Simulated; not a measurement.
# Ca15O16, r2SCAN: a self-consistent calculation at fixed positions

Program: an electronic-structure code (development build), plane waves with its own PAW datasets. The cell is a crystal's, with a point defect. It was generated, and needn't be a real material.

## Input

Lengths are in Å, energies in eV and positions fractional. Keys for the starting density, mixing and convergence are left out.

```yaml
crystal:
  lattice:
    - [-4.83512822, 4.83512822, 4.83512822]
    - [4.83512822, -4.83512822, 4.83512822]
    - [4.83512822, 4.83512822, -4.83512822]
  atoms:
    - { symbol: Ca, position: [0.0, 0.25, 0.75] }
    - { symbol: Ca, position: [0.0, 0.5, 0.5] }
    - { symbol: Ca, position: [0.0, 0.75, 0.25] }
    - { symbol: Ca, position: [0.25, 0.0, 0.75] }
    - { symbol: Ca, position: [0.25, 0.25, 0.5] }
    - { symbol: Ca, position: [0.25, 0.5, 0.25] }
    - { symbol: Ca, position: [0.25, 0.75, 0.0] }
    - { symbol: Ca, position: [0.5, 0.0, 0.5] }
    - { symbol: Ca, position: [0.5, 0.25, 0.25] }
    - { symbol: Ca, position: [0.5, 0.5, 0.0] }
    - { symbol: Ca, position: [0.5, 0.75, 0.75] }
    - { symbol: Ca, position: [0.75, 0.0, 0.25] }
    - { symbol: Ca, position: [0.75, 0.25, 0.0] }
    - { symbol: Ca, position: [0.75, 0.5, 0.75] }
    - { symbol: Ca, position: [0.75, 0.75, 0.5] }
    - { symbol: O, position: [0.5, 0.5, 0.5] }
    - { symbol: O, position: [0.5, 0.75, 0.25] }
    - { symbol: O, position: [0.5, 0.0, 0.0] }
    - { symbol: O, position: [0.5, 0.25, 0.75] }
    - { symbol: O, position: [0.75, 0.5, 0.25] }
    - { symbol: O, position: [0.748785147, 0.748785147, 0.0], spin: 0.3333 }
    - { symbol: O, position: [0.748785147, 0.0, 0.748785147], spin: 0.3333 }
    - { symbol: O, position: [0.75, 0.25, 0.5] }
    - { symbol: O, position: [0.0, 0.5, 0.0] }
    - { symbol: O, position: [0.0, 0.748785147, 0.748785147], spin: 0.3333 }
    - { symbol: O, position: [0.0, 0.0, 0.5] }
    - { symbol: O, position: [0.0, 0.251214853, 0.251214853], spin: 0.3333 }
    - { symbol: O, position: [0.25, 0.5, 0.75] }
    - { symbol: O, position: [0.25, 0.75, 0.5] }
    - { symbol: O, position: [0.251214853, 0.0, 0.251214853], spin: 0.3333 }
    - { symbol: O, position: [0.251214853, 0.251214853, 0.0], spin: 0.3333 }
kpoints:
  mp_grid: { grid: [3, 3, 3], shift: [0.0, 0.0, 0.0] }
magnetization:
  spin_polarized: true
scf:
  occupations: { method: fermi_dirac, width: 0.0273 }
hamiltonian:
  pseudopotentials: { kind: paw }
  xc: r2scan
basis:
  ecutwfc: 500
```

## Result

- Free energy: -36473.8568 eV per cell, -1176.5760 eV per atom (its zero depends on the PAW datasets)
- Energy extrapolated to zero smearing: -36473.8461 eV per cell
- Valence electrons: 246
- k-points at the start of the run: 4
- Spin: collinear

Electrons near each atom are the smooth valence density's integral over a sphere (radii in Å: Ca 1.40, O 0.95). The spheres may overlap, only waves up to 11 Å⁻¹ are summed, and the values aren't ionic charges. The spin moments are the program's own, from other spheres that don't overlap.

| Atom | Electrons | Spin moment, μB |
|---|---|---|
| Ca 1 | 8.59 | 0.00 |
| Ca 2 | 8.62 | 0.00 |
| Ca 3 | 8.59 | 0.00 |
| Ca 4 | 8.59 | 0.00 |
| Ca 5 | 8.59 | 0.00 |
| Ca 6 | 8.59 | 0.00 |
| Ca 7 | 8.59 | 0.00 |
| Ca 8 | 8.62 | 0.00 |
| Ca 9 | 8.59 | 0.00 |
| Ca 10 | 8.62 | 0.00 |
| Ca 11 | 8.59 | 0.00 |
| Ca 12 | 8.59 | 0.00 |
| Ca 13 | 8.59 | 0.00 |
| Ca 14 | 8.59 | 0.00 |
| Ca 15 | 8.59 | 0.00 |
| O 16 | 5.69 | 0.00 |
| O 17 | 5.69 | 0.02 |
| O 18 | 5.69 | 0.00 |
| O 19 | 5.69 | 0.02 |
| O 20 | 5.69 | 0.02 |
| O 21 | 5.59 | 0.31 |
| O 22 | 5.59 | 0.31 |
| O 23 | 5.69 | 0.02 |
| O 24 | 5.69 | 0.00 |
| O 25 | 5.59 | 0.31 |
| O 26 | 5.69 | 0.00 |
| O 27 | 5.59 | 0.31 |
| O 28 | 5.69 | 0.02 |
| O 29 | 5.69 | 0.02 |
| O 30 | 5.59 | 0.31 |
| O 31 | 5.59 | 0.31 |

Long-wave Fourier components of the smooth valence density, as the integral over the cell of the density times exp(-iG·r), in electrons:

| h k l | d, Å | Re | Im |
|---|---|---|---|
| 0 0 1 | 6.838 | -8.73 | 0.00 |
| 0 1 0 | 6.838 | -8.73 | 0.00 |
| 0 1 -1 | 6.838 | -8.73 | 0.00 |
| 1 0 0 | 6.838 | -8.73 | 0.00 |
| 1 0 -1 | 6.838 | -8.73 | 0.00 |
| 1 -1 0 | 6.838 | -8.73 | 0.00 |
| 1 1 -1 | 4.835 | -7.66 | 0.00 |
| 1 -1 1 | 4.835 | -7.66 | 0.00 |
| 1 -1 -1 | 4.835 | -7.66 | 0.00 |
| 0 1 1 | 3.948 | -6.86 | 0.00 |
| 0 1 -2 | 3.948 | -6.86 | 0.00 |
| 0 2 -1 | 3.948 | -6.86 | 0.00 |
| 1 0 1 | 3.948 | -6.86 | 0.00 |
| 1 0 -2 | 3.948 | -6.86 | 0.00 |

This state isn't known to be the ground state.
